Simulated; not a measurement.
# W6B6Co2, PBE: a self-consistent calculation at fixed positions

Program: an electronic-structure code (development build), plane waves with its own PAW datasets. The cell is disordered. It was generated, and needn't be a real material.

## Input

Lengths are in Å, energies in eV and positions fractional. Keys for the starting density, mixing and convergence are left out.

```yaml
crystal:
  lattice:
    - [5.884753, 0.101722, -0.303284]
    - [0.125743, 4.670772, 0.364171]
    - [0.46327, -1.422709, 5.448502]
  atoms:
    - { symbol: W, position: [0.971776, 0.152524, 0.315773] }
    - { symbol: W, position: [0.506305, 0.629156, 0.575058] }
    - { symbol: W, position: [0.964525, 0.638229, 0.04807] }
    - { symbol: W, position: [0.535209, 0.079612, 0.353819] }
    - { symbol: B, position: [0.270878, 0.004329, 0.60873] }
    - { symbol: B, position: [0.247187, 0.816777, 0.25279] }
    - { symbol: B, position: [0.269107, 0.407304, 0.329312] }
    - { symbol: B, position: [0.174147, 0.488363, 0.672958] }
    - { symbol: W, position: [0.537645, 0.531013, 0.103911] }
    - { symbol: W, position: [0.915393, 0.821761, 0.639788] }
    - { symbol: B, position: [0.773568, 0.151075, 0.997461] }
    - { symbol: B, position: [0.383263, 0.857709, 0.924347] }
    - { symbol: Co, position: [0.802607, 0.332073, 0.710432] }
    - { symbol: Co, position: [0.235821, 0.239474, 0.931663] }
kpoints:
  mp_grid: { grid: [3, 4, 3], shift: [0.5, 0.5, 0.0] }
magnetization:
  spin_polarized: false
scf:
  occupations: { method: fermi_dirac }
  lower_state_search: "off"
hamiltonian:
  pseudopotentials: { kind: paw }
  xc: pbe
basis:
  ecutwfc: 420
```

## Result

- Free energy: -73488.0214 eV per cell, -5249.1444 eV per atom (its zero depends on the PAW datasets)
- Energy extrapolated to zero smearing: -73487.8856 eV per cell
- Valence electrons: 136
- k-points at the start of the run: 18
- Spin: not polarised

Electrons near each atom are the smooth valence density's integral over a sphere (radii in Å: W 1.40, B 1.15, Co 1.39). The spheres may overlap, only waves up to 11 Å⁻¹ are summed, and the values aren't ionic charges.

| Atom | Electrons |
|---|---|
| W 1 | 13.08 |
| W 2 | 13.20 |
| W 3 | 12.89 |
| W 4 | 13.07 |
| B 5 | 3.20 |
| B 6 | 3.37 |
| B 7 | 3.43 |
| B 8 | 3.11 |
| W 9 | 13.15 |
| W 10 | 12.85 |
| B 11 | 3.10 |
| B 12 | 3.05 |
| Co 13 | 17.76 |
| Co 14 | 17.60 |

Long-wave Fourier components of the smooth valence density, as its integral over the cell times exp(-iG·r), in electrons:

| h k l | d, Å | Re | Im |
|---|---|---|---|
| 1 0 0 | 5.885 | 4.03 | 6.90 |
| 0 0 1 | 5.561 | 1.60 | 5.78 |
| 0 1 0 | 4.611 | -9.07 | -13.8 |
| 1 0 1 | 4.115 | -0.51 | -4.94 |
| 1 0 -1 | 3.972 | 11.8 | -22.5 |
| 0 1 -1 | 3.901 | -13.4 | 2.77 |
| 1 1 0 | 3.712 | 2.75 | -9.36 |
| 1 -1 0 | 3.552 | 9.51 | -1.55 |
| 0 1 1 | 3.278 | -8.28 | -15.3 |
| 1 1 -1 | 3.272 | -21.4 | 0.88 |
| 1 -1 1 | 3.231 | 15.1 | -9.63 |
| 2 0 0 | 2.942 | 8.80 | 11.7 |
| 1 1 1 | 2.931 | -7.82 | 1.51 |
| 1 -1 -1 | 2.801 | 4.25 | -5.92 |

This state isn't known to be the ground state.
